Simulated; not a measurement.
# Cr2O2Br2, PBE +U: a self-consistent calculation at fixed positions

Program: an electronic-structure code (development build), plane waves with its own PAW datasets. The cell is strained, with displaced atoms. It was generated, and needn't be a real material.

## Input

Lengths are in Å, energies in eV and positions fractional. Keys for the starting density, mixing and convergence are left out.

```yaml
crystal:
  lattice:
    - [3.881774, -0.000916, -0.029508]
    - [-0.000766, 3.216286, -0.021566]
    - [-0.06386, -0.055783, 8.557333]
  atoms:
    - { symbol: Cr, position: [0.25885, 0.259218, 0.099862] }
    - { symbol: Cr, position: [0.753478, 0.755744, 0.89921] }
    - { symbol: O, position: [0.256812, 0.751706, 0.962761] }
    - { symbol: O, position: [0.769938, 0.267783, 0.030929] }
    - { symbol: Br, position: [0.239321, 0.757258, 0.324064] }
    - { symbol: Br, position: [0.763031, 0.259026, 0.682391] }
kpoints:
  mp_grid: { grid: [5, 6, 2], shift: [0.5, 0.0, 0.5] }
magnetization:
  spin_polarized: true
scf:
  occupations: { method: fermi_dirac, width: 0.0619 }
hamiltonian:
  pseudopotentials: { kind: paw }
  xc: pbe
  hubbard:
    projectors: all-electron-ortho-atomic
    sites: [{ species: Cr, l: d, u_eff: 1.57 }]
basis:
  ecutwfc: 420
```

## Result

- Free energy: -13458.0820 eV per cell, -2243.0137 eV per atom (its zero depends on the PAW datasets)
- Energy extrapolated to zero smearing: -13458.0820 eV per cell
- Valence electrons: 54
- k-points at the start of the run: 30
- Spin: collinear
- Total spin moment of the cell: about 6.0 μB

Electrons near each atom are the smooth valence density's integral over a sphere (radii in Å: Cr 1.40, O 0.95, Br 1.40). The spheres may overlap, only waves up to 11 Å⁻¹ are summed, and the values aren't ionic charges. The spin moments are the program's own, from other spheres that don't overlap.

| Atom | Electrons | Spin moment, μB |
|---|---|---|
| Cr 1 | 13.71 | 2.46 |
| Cr 2 | 13.85 | 2.40 |
| O 3 | 5.76 | -0.03 |
| O 4 | 5.77 | -0.02 |
| Br 5 | 6.14 | -0.02 |
| Br 6 | 6.17 | -0.02 |

Long-wave Fourier components of the smooth valence density, as its integral over the cell times exp(-iG·r), in electrons:

| h k l | d, Å | Re | Im |
|---|---|---|---|
| 0 0 1 | 8.556 | 27.1 | 0.40 |
| 0 0 2 | 4.278 | 10.4 | 0.67 |
| 1 0 0 | 3.881 | 0.67 | -0.02 |
| 1 0 -1 | 3.555 | 16.5 | -0.23 |
| 1 0 1 | 3.515 | -16.5 | 0.47 |
| 0 1 0 | 3.216 | -0.73 | 0.04 |
| 0 1 -1 | 3.024 | 7.00 | -0.49 |
| 0 1 1 | 2.997 | -8.22 | 0.22 |
| 1 0 -2 | 2.896 | 9.64 | -0.49 |
| 1 0 2 | 2.853 | -9.68 | 0.21 |
| 0 0 3 | 2.852 | 6.31 | 0.05 |
| 0 1 -2 | 2.587 | 22.0 | -1.18 |
| 0 1 2 | 2.554 | -22.6 | 1.01 |
| 1 -1 0 | 2.477 | 4.85 | 0.16 |

This state isn't known to be the ground state.
